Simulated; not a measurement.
# SrFeO2, PBE +U: a self-consistent calculation at fixed positions

Program: an electronic-structure code (development build), plane waves with its own PAW datasets. The cell is strained, with displaced atoms. It was generated, and needn't be a real material.

## Input

Lengths are in Å, energies in eV and positions fractional. Keys for the starting density, mixing and convergence are left out.

```yaml
crystal:
  lattice:
    - [4.132336, -0.102987, -0.011015]
    - [-0.102987, 3.964447, 0.000984]
    - [-0.00959, 0.000857, 3.510702]
  atoms:
    - { symbol: Sr, position: [0.465703, 0.514797, 0.487212], spin: 0.6 }
    - { symbol: Fe, position: [0.005434, 0.035764, 0.015943], spin: -1.0 }
    - { symbol: O, position: [0.482153, 0.999634, 0.95257], spin: 0.6 }
    - { symbol: O, position: [0.001488, 0.462888, 0.96926], spin: 0.6 }
kpoints:
  mp_grid: { grid: [4, 5, 5], shift: [0.0, 0.0, 0.5] }
magnetization:
  spin_polarized: true
scf:
  occupations: { method: fermi_dirac }
hamiltonian:
  pseudopotentials: { kind: paw }
  xc: pbe
  hubbard:
    projectors: all-electron-ortho-atomic
    sites: [{ species: Fe, l: d, u_eff: 4.29 }]
basis:
  ecutwfc: 420
```

## Result

- Free energy: -9159.9385 eV per cell, -2289.9846 eV per atom (its zero depends on the PAW datasets)
- Valence electrons: 38
- Spin: collinear
- Total spin moment of the cell: about -4.0 μB

Electrons near each atom are the smooth valence density's integral over a sphere (radii in Å: Sr 1.40, Fe 1.40, O 0.95). The spheres may overlap, only waves up to 11 Å⁻¹ are summed, and the values aren't ionic charges. The spin moments are the program's own, from other spheres that don't overlap.

| Atom | Electrons | Spin moment, μB |
|---|---|---|
| Sr 1 | 8.11 | 0.00 |
| Fe 2 | 16.05 | -2.98 |
| O 3 | 5.66 | -0.12 |
| O 4 | 5.76 | -0.12 |

Eigenvalues of the Hubbard occupation matrices (spin up; spin down):

- Fe 2 3d: 0.04 0.08 0.12 0.21 0.90; 0.95 0.98 0.99 1.00 1.00

Long-wave Fourier components of the smooth valence density, as its integral over the cell times exp(-iG·r), in electrons:

| h k l | d, Å | Re | Im |
|---|---|---|---|
| 1 0 0 | 4.128 | 6.79 | -2.47 |
| 0 1 0 | 3.961 | 6.53 | -3.52 |
| 0 0 1 | 3.511 | 16.2 | 0.77 |
| 1 -1 0 | 2.933 | 6.48 | 4.12 |
| 1 1 0 | 2.788 | 6.23 | -3.77 |
| 1 0 -1 | 2.682 | 14.5 | 1.17 |
| 1 0 1 | 2.667 | 14.5 | -1.14 |
| 0 1 1 | 2.627 | 13.9 | -3.83 |
| 0 1 -1 | 2.627 | 14.0 | -3.33 |
| 1 -1 -1 | 2.256 | -0.69 | 4.16 |
| 1 -1 1 | 2.247 | -0.25 | -1.51 |
| 1 1 -1 | 2.187 | -0.57 | -1.04 |
| 1 1 1 | 2.180 | -0.49 | -6.48 |
| 2 0 0 | 2.064 | 17.3 | 1.08 |

This state isn't known to be the ground state.
